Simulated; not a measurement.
# CeSr7F16, PBE: a self-consistent calculation at fixed positions

Program: an electronic-structure code (development build), plane waves with its own PAW datasets. The cell is a crystal's, with a point defect. It was generated, and needn't be a real material.

## Input

Lengths are in Å, energies in eV and positions fractional. Keys for the starting density, mixing and convergence are left out.

```yaml
crystal:
  lattice:
    - [0.0, 5.8445945, 5.8445945]
    - [5.8445945, 0.0, 5.8445945]
    - [5.8445945, 5.8445945, 0.0]
  atoms:
    - { symbol: Ce, position: [0.0, 0.0, 0.0], spin: 1.0 }
    - { symbol: Sr, position: [0.0, 0.0, 0.5] }
    - { symbol: Sr, position: [0.0, 0.5, 0.0] }
    - { symbol: Sr, position: [0.0, 0.5, 0.5] }
    - { symbol: Sr, position: [0.5, 0.0, 0.0] }
    - { symbol: Sr, position: [0.5, 0.0, 0.5] }
    - { symbol: Sr, position: [0.5, 0.5, 0.0] }
    - { symbol: Sr, position: [0.5, 0.5, 0.5] }
    - { symbol: F, position: [0.125, 0.125, 0.125] }
    - { symbol: F, position: [0.125, 0.125, 0.625] }
    - { symbol: F, position: [0.125, 0.625, 0.125] }
    - { symbol: F, position: [0.125, 0.625, 0.625] }
    - { symbol: F, position: [0.625, 0.125, 0.125] }
    - { symbol: F, position: [0.625, 0.125, 0.625] }
    - { symbol: F, position: [0.625, 0.625, 0.125] }
    - { symbol: F, position: [0.625, 0.625, 0.625] }
    - { symbol: F, position: [0.375, 0.375, 0.375] }
    - { symbol: F, position: [0.375, 0.375, 0.875] }
    - { symbol: F, position: [0.375, 0.875, 0.375] }
    - { symbol: F, position: [0.375, 0.875, 0.875] }
    - { symbol: F, position: [0.875, 0.375, 0.375] }
    - { symbol: F, position: [0.875, 0.375, 0.875] }
    - { symbol: F, position: [0.875, 0.875, 0.375] }
    - { symbol: F, position: [0.875, 0.875, 0.875] }
kpoints:
  mp_grid: { grid: [3, 3, 3], shift: [0.0, 0.0, 0.0] }
magnetization:
  spin_polarized: true
scf:
  occupations: { method: fermi_dirac, width: 0.0166 }
hamiltonian:
  pseudopotentials: { kind: paw }
  xc: pbe
basis:
  ecutwfc: 420
total_charge: 1
```

## Result

- Free energy: -44376.5170 eV per cell, -1849.0215 eV per atom (its zero depends on the PAW datasets)
- Energy extrapolated to zero smearing: -44376.5169 eV per cell
- Valence electrons: 193
- k-points at the start of the run: 14 (the crystal's symmetry wasn't imposed)
- Spin: collinear
- Total spin moment of the cell: about 1.0 μB

Electrons near each atom are the smooth valence density's integral over a sphere (radii in Å: Ce 1.40, Sr 1.40, F 0.96). The spheres may overlap, only waves up to 11 Å⁻¹ are summed, and the values aren't ionic charges. The spin moments are the program's own, from other spheres that don't overlap.

| Atom | Electrons | Spin moment, μB |
|---|---|---|
| Ce 1 | 9.11 | 0.96 |
| Sr 2 | 8.03 | 0.00 |
| Sr 3 | 8.03 | 0.00 |
| Sr 4 | 8.03 | 0.00 |
| Sr 5 | 8.03 | 0.00 |
| Sr 6 | 8.03 | 0.00 |
| Sr 7 | 8.03 | 0.00 |
| Sr 8 | 8.03 | 0.00 |
| F 9 | 6.71 | 0.00 |
| F 10 | 6.71 | 0.00 |
| F 11 | 6.71 | 0.00 |
| F 12 | 6.71 | 0.00 |
| F 13 | 6.71 | 0.00 |
| F 14 | 6.71 | 0.00 |
| F 15 | 6.71 | 0.00 |
| F 16 | 6.71 | 0.00 |
| F 17 | 6.71 | 0.00 |
| F 18 | 6.71 | 0.00 |
| F 19 | 6.71 | 0.00 |
| F 20 | 6.71 | 0.00 |
| F 21 | 6.71 | 0.00 |
| F 22 | 6.71 | 0.00 |
| F 23 | 6.71 | 0.00 |
| F 24 | 6.71 | 0.00 |

Long-wave Fourier components of the smooth valence density, as its integral over the cell times exp(-iG·r), in electrons:

| h k l | d, Å | Re | Im |
|---|---|---|---|
| 0 0 1 | 6.749 | 1.10 | 0.00 |
| 0 1 0 | 6.749 | 1.10 | 0.00 |
| 1 0 0 | 6.749 | 1.10 | 0.00 |
| 1 1 1 | 6.749 | 1.10 | 0.00 |
| 0 1 1 | 5.845 | 1.06 | 0.00 |
| 1 0 1 | 5.845 | 1.06 | 0.00 |
| 1 1 0 | 5.845 | 1.06 | 0.00 |
| 0 1 -1 | 4.133 | 0.53 | 0.00 |
| 1 0 -1 | 4.133 | 0.53 | 0.00 |
| 1 1 2 | 4.133 | 0.52 | 0.00 |
| 1 2 1 | 4.133 | 0.53 | 0.00 |
| 1 -1 0 | 4.133 | 0.52 | 0.00 |
| 2 1 1 | 4.133 | 0.53 | 0.00 |
| 0 1 2 | 3.524 | 0.33 | 0.00 |

This state isn't known to be the ground state. An open f shell has many self-consistent states, and a run often ends in a higher one.
